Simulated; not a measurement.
# Ba2O9Nb5, r2SCAN: a self-consistent calculation at fixed positions

Program: an electronic-structure code (development build), plane waves with its own PAW datasets. The cell matches entry 1521264 of the Crystallography Open Database, at 1.024 times its volume per atom.

## Input

Lengths are in Å, energies in eV and positions fractional. Keys for the starting density, mixing and convergence are left out.

```yaml
crystal:
  lattice:
    - [4.204827, 0.0, 0.0]
    - [0.0, 4.204827, 0.0]
    - [0.0, 0.0, 12.325154]
  atoms:
    - { symbol: Ba, position: [0.0, 0.0, 0.1681] }
    - { symbol: Ba, position: [0.0, 0.0, 0.8319] }
    - { symbol: O, position: [0.5, 0.5, 0.1622] }
    - { symbol: O, position: [0.5, 0.5, 0.8378] }
    - { symbol: O, position: [0.0, 0.0, 0.5] }
    - { symbol: Nb, position: [0.0, 0.5, 0.5] }
    - { symbol: Nb, position: [0.5, 0.0, 0.5] }
    - { symbol: O, position: [0.5, 0.0, 0.0] }
    - { symbol: O, position: [0.0, 0.5, 0.0] }
    - { symbol: Nb, position: [0.5, 0.5, 0.0] }
    - { symbol: O, position: [0.5, 0.0, 0.3353] }
    - { symbol: O, position: [0.0, 0.5, 0.3353] }
    - { symbol: O, position: [0.5, 0.0, 0.6647] }
    - { symbol: O, position: [0.0, 0.5, 0.6647] }
    - { symbol: Nb, position: [0.5, 0.5, 0.3375] }
    - { symbol: Nb, position: [0.5, 0.5, 0.6625] }
kpoints:
  mp_grid: { grid: [4, 4, 2], shift: [0.5, 0.5, 0.0] }
magnetization:
  spin_polarized: false
scf:
  occupations: { method: gaussian, width: 0.1544 }
  lower_state_search: "off"
hamiltonian:
  pseudopotentials: { kind: paw }
  xc: r2scan
basis:
  ecutwfc: 500
```

## Result

- Free energy: -39885.7123 eV per cell, -2492.8570 eV per atom (its zero depends on the PAW datasets)
- Energy extrapolated to zero smearing: -39885.6897 eV per cell
- Valence electrons: 139
- k-points at the start of the run: 6
- Spin: not polarised

Electrons near each atom are the smooth valence density's integral over a sphere (radii in Å: Ba 1.40, O 0.95, Nb 1.40). The spheres may overlap, only waves up to 11 Å⁻¹ are summed, and the values aren't ionic charges.

| Atom | Electrons |
|---|---|
| Ba 1 | 7.36 |
| Ba 2 | 7.36 |
| O 3 | 5.74 |
| O 4 | 5.74 |
| O 5 | 5.85 |
| Nb 6 | 11.85 |
| Nb 7 | 11.85 |
| O 8 | 5.72 |
| O 9 | 5.72 |
| Nb 10 | 11.64 |
| O 11 | 5.81 |
| O 12 | 5.81 |
| O 13 | 5.81 |
| O 14 | 5.81 |
| Nb 15 | 11.62 |
| Nb 16 | 11.62 |

Long-wave Fourier components of the smooth valence density, as its integral over the cell times exp(-iG·r), in electrons:

| h k l | d, Å | Re | Im |
|---|---|---|---|
| 0 0 1 | 12.325 | -16.3 | 0.00 |
| 0 0 2 | 6.163 | 16.3 | 0.00 |
| 0 1 0 | 4.205 | -21.5 | 0.00 |
| 1 0 0 | 4.205 | -21.5 | 0.00 |
| 0 0 3 | 4.108 | 13.2 | 0.00 |
| 0 1 1 | 3.980 | -4.58 | 0.00 |
| 0 1 -1 | 3.980 | -4.58 | 0.00 |
| 1 0 1 | 3.980 | -4.58 | 0.00 |
| 1 0 -1 | 3.980 | -4.58 | 0.00 |
| 0 1 2 | 3.473 | 3.79 | 0.00 |
| 0 1 -2 | 3.473 | 3.79 | 0.00 |
| 1 0 2 | 3.473 | 3.79 | 0.00 |
| 1 0 -2 | 3.473 | 3.79 | 0.00 |
| 0 0 4 | 3.081 | 7.91 | 0.00 |

This state isn't known to be the ground state.
